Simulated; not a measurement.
# Ag2Rb6, PBE: a self-consistent calculation at fixed positions

Program: an electronic-structure code (development build), plane waves with its own PAW datasets. The cell is a known structure type with other elements put in, at an estimated volume. It was generated, and needn't be a real material.

## Input

Lengths are in Å, energies in eV and positions fractional. Keys for the starting density, mixing and convergence are left out.

```yaml
crystal:
  lattice:
    - [6.04194, 0.0, 0.0]
    - [-3.02097, 5.232477, 0.0]
    - [0.0, 0.0, 10.67288]
  atoms:
    - { symbol: Ag, position: [0.3333, 0.6667, 0.25] }
    - { symbol: Ag, position: [0.6666, 0.3333, 0.75] }
    - { symbol: Rb, position: [0.0, 0.0, 0.25] }
    - { symbol: Rb, position: [0.0, 0.0, 0.75] }
    - { symbol: Rb, position: [0.3333, 0.6667, 0.583] }
    - { symbol: Rb, position: [0.6666, 0.3333, 0.083] }
    - { symbol: Rb, position: [0.3333, 0.6667, 0.917] }
    - { symbol: Rb, position: [0.6667, 0.3334, 0.417] }
kpoints:
  mp_grid: { grid: [4, 4, 2], shift: [0.0, 0.0, 0.0] }
magnetization:
  spin_polarized: false
scf:
  occupations: { method: fermi_dirac, width: 0.1025 }
  lower_state_search: "off"
hamiltonian:
  pseudopotentials: { kind: paw }
  xc: pbe
basis:
  ecutwfc: 420
```

## Result

- Free energy: -34783.7157 eV per cell, -4347.9645 eV per atom (its zero depends on the PAW datasets)
- Energy extrapolated to zero smearing: -34783.6557 eV per cell
- Valence electrons: 92
- k-points at the start of the run: 20
- Spin: not polarised

Electrons near each atom are the smooth valence density's integral over a sphere (radii in Å: Ag 1.40, Rb 1.40). The spheres may overlap, only waves up to 11 Å⁻¹ are summed, and the values aren't ionic charges.

| Atom | Electrons |
|---|---|
| Ag 1 | 17.99 |
| Ag 2 | 17.99 |
| Rb 3 | 7.48 |
| Rb 4 | 7.48 |
| Rb 5 | 7.47 |
| Rb 6 | 7.47 |
| Rb 7 | 7.47 |
| Rb 8 | 7.47 |

Long-wave Fourier components of the smooth valence density, as its integral over the cell times exp(-iG·r), in electrons:

| h k l | d, Å | Re | Im |
|---|---|---|---|
| 0 0 2 | 5.336 | -33.2 | 0.00 |
| 0 1 0 | 5.232 | -16.5 | 0.00 |
| 1 0 0 | 5.232 | -16.5 | -0.01 |
| 1 -1 0 | 5.232 | -16.5 | -0.01 |
| 0 1 1 | 4.698 | 17.1 | 0.00 |
| 0 1 -1 | 4.698 | -17.1 | 0.00 |
| 1 0 1 | 4.698 | -17.1 | -0.01 |
| 1 0 -1 | 4.698 | 17.1 | 0.01 |
| 1 -1 1 | 4.698 | 17.1 | 0.01 |
| 1 -1 -1 | 4.698 | -17.1 | -0.01 |
| 0 1 2 | 3.736 | -1.20 | 0.00 |
| 0 1 -2 | 3.736 | -1.19 | 0.00 |
| 1 0 2 | 3.736 | -1.19 | 0.01 |
| 1 0 -2 | 3.736 | -1.19 | 0.00 |

This state isn't known to be the ground state.
